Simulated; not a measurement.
# Mn2Sb2Br, PBE: a self-consistent calculation at fixed positions

Program: an electronic-structure code (development build), plane waves with its own PAW datasets. The cell is a known structure type with other elements put in, at an estimated volume. It was generated, and needn't be a real material.

## Input

Lengths are in Å, energies in eV and positions fractional. Keys for the starting density, mixing and convergence are left out.

```yaml
crystal:
  lattice:
    - [4.537985, 0.0, 0.0]
    - [-2.268992, 3.930012, 0.0]
    - [0.0, 0.0, 7.275832]
  atoms:
    - { symbol: Mn, position: [0.3333, 0.6667, 0.36944] }
    - { symbol: Mn, position: [0.6667, 0.3333, 0.63056] }
    - { symbol: Sb, position: [0.3333, 0.6667, 0.76793] }
    - { symbol: Sb, position: [0.6667, 0.3333, 0.23207] }
    - { symbol: Br, position: [0.0, 0.0, 0.0] }
kpoints:
  mp_grid: { grid: [5, 5, 3], shift: [0.0, 0.0, 0.5] }
magnetization:
  spin_polarized: false
scf:
  occupations: { method: fermi_dirac }
  lower_state_search: "off"
hamiltonian:
  pseudopotentials: { kind: paw }
  xc: pbe
basis:
  ecutwfc: 420
```

## Result

- Free energy: -23544.4495 eV per cell, -4708.8899 eV per atom (its zero depends on the PAW datasets)
- Energy extrapolated to zero smearing: -23544.2187 eV per cell
- Valence electrons: 67
- k-points at the start of the run: 24
- Spin: not polarised

Electrons near each atom are the smooth valence density's integral over a sphere (radii in Å: Mn 1.40, Sb 1.40, Br 1.40). The spheres may overlap, only waves up to 11 Å⁻¹ are summed, and the values aren't ionic charges.

| Atom | Electrons |
|---|---|
| Mn 1 | 14.03 |
| Mn 2 | 14.03 |
| Sb 3 | 13.02 |
| Sb 4 | 13.02 |
| Br 5 | 6.02 |

Long-wave Fourier components of the smooth valence density, as its integral over the cell times exp(-iG·r), in electrons:

| h k l | d, Å | Re | Im |
|---|---|---|---|
| 0 0 1 | 7.276 | -10.0 | 0.00 |
| 0 1 0 | 3.930 | -18.4 | 0.00 |
| 1 0 0 | 3.930 | -18.4 | 0.00 |
| 1 -1 0 | 3.930 | -18.4 | 0.00 |
| 0 0 2 | 3.638 | -17.6 | 0.00 |
| 0 1 1 | 3.458 | 7.34 | 0.00 |
| 0 1 -1 | 3.458 | 12.9 | 0.00 |
| 1 0 1 | 3.458 | 12.9 | 0.00 |
| 1 0 -1 | 3.458 | 7.34 | 0.00 |
| 1 -1 1 | 3.458 | 7.35 | 0.00 |
| 1 -1 -1 | 3.458 | 12.9 | 0.00 |
| 0 1 2 | 2.670 | -8.96 | 0.00 |
| 0 1 -2 | 2.670 | 30.3 | 0.00 |
| 1 0 2 | 2.670 | 30.3 | 0.00 |

This state isn't known to be the ground state.
